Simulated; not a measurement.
# S4Zn2, a composed functional: a self-consistent calculation at fixed positions

Program: an electronic-structure code (development build), plane waves with its own PAW datasets. The cell is a known structure type with other elements put in, at an estimated volume, with no exact symmetry. It was generated, and needn't be a real material.

## Input

Lengths are in Å, energies in eV and positions fractional. Keys for the starting density, mixing and convergence are left out.

```yaml
crystal:
  lattice:
    - [3.57169442, -0.02043716, 0.035107]
    - [-0.02043716, 3.6034985, -0.0061188]
    - [0.07162596, -0.01248262, 7.44488588]
  atoms:
    - { symbol: S, position: [0.997103, 0.957275, 0.99389] }
    - { symbol: S, position: [0.486517, 0.479561, 0.999145] }
    - { symbol: S, position: [0.474962, 0.976152, 0.639243] }
    - { symbol: S, position: [0.037265, 0.477928, 0.384643] }
    - { symbol: Zn, position: [0.503969, 0.046717, 0.262726] }
    - { symbol: Zn, position: [0.995126, 0.506862, 0.723318] }
kpoints:
  mp_grid: { grid: [5, 5, 3], shift: [0.5, 0.0, 0.5] }
magnetization:
  spin_polarized: false
scf:
  occupations: { method: methfessel_paxton, width: 0.0567 }
  lower_state_search: "off"
hamiltonian:
  pseudopotentials: { kind: paw }
  xc: { exchange: r2scan, correlation: pbe }
basis:
  ecutwfc: 500
```

## Result

- Free energy: -10272.1205 eV per cell, -1712.0201 eV per atom (its zero depends on the PAW datasets)
- Energy extrapolated to zero smearing: -10272.1207 eV per cell
- Valence electrons: 48
- k-points at the start of the run: 38
- Spin: not polarised

Electrons near each atom are the smooth valence density's integral over a sphere (radii in Å: S 1.32, Zn 1.40). The spheres may overlap, only waves up to 11 Å⁻¹ are summed, and the values aren't ionic charges.

| Atom | Electrons |
|---|---|
| S 1 | 5.29 |
| S 2 | 5.29 |
| S 3 | 5.26 |
| S 4 | 5.27 |
| Zn 5 | 11.03 |
| Zn 6 | 11.10 |

Long-wave Fourier components of the smooth valence density, as the integral over the cell of the density times exp(-iG·r), in electrons:

| h k l | d, Å | Re | Im |
|---|---|---|---|
| 0 0 1 | 7.444 | 0.28 | 0.66 |
| 0 0 2 | 3.722 | -11.3 | -1.26 |
| 0 1 0 | 3.603 | -0.49 | -1.79 |
| 1 0 0 | 3.571 | -0.03 | -1.02 |
| 0 1 -1 | 3.247 | 4.62 | 13.1 |
| 1 0 1 | 3.244 | -1.20 | 13.8 |
| 0 1 1 | 3.239 | -2.55 | -12.0 |
| 1 0 -1 | 3.196 | -0.89 | -12.6 |
| 1 0 2 | 2.602 | 1.12 | -0.32 |
| 0 1 -2 | 2.593 | -1.65 | 2.04 |
| 0 1 2 | 2.585 | 0.36 | 2.10 |
| 1 0 -2 | 2.552 | 0.68 | -0.47 |
| 1 -1 0 | 2.551 | -14.7 | -2.55 |
| 1 1 0 | 2.522 | -14.6 | 3.08 |

This state isn't known to be the ground state.
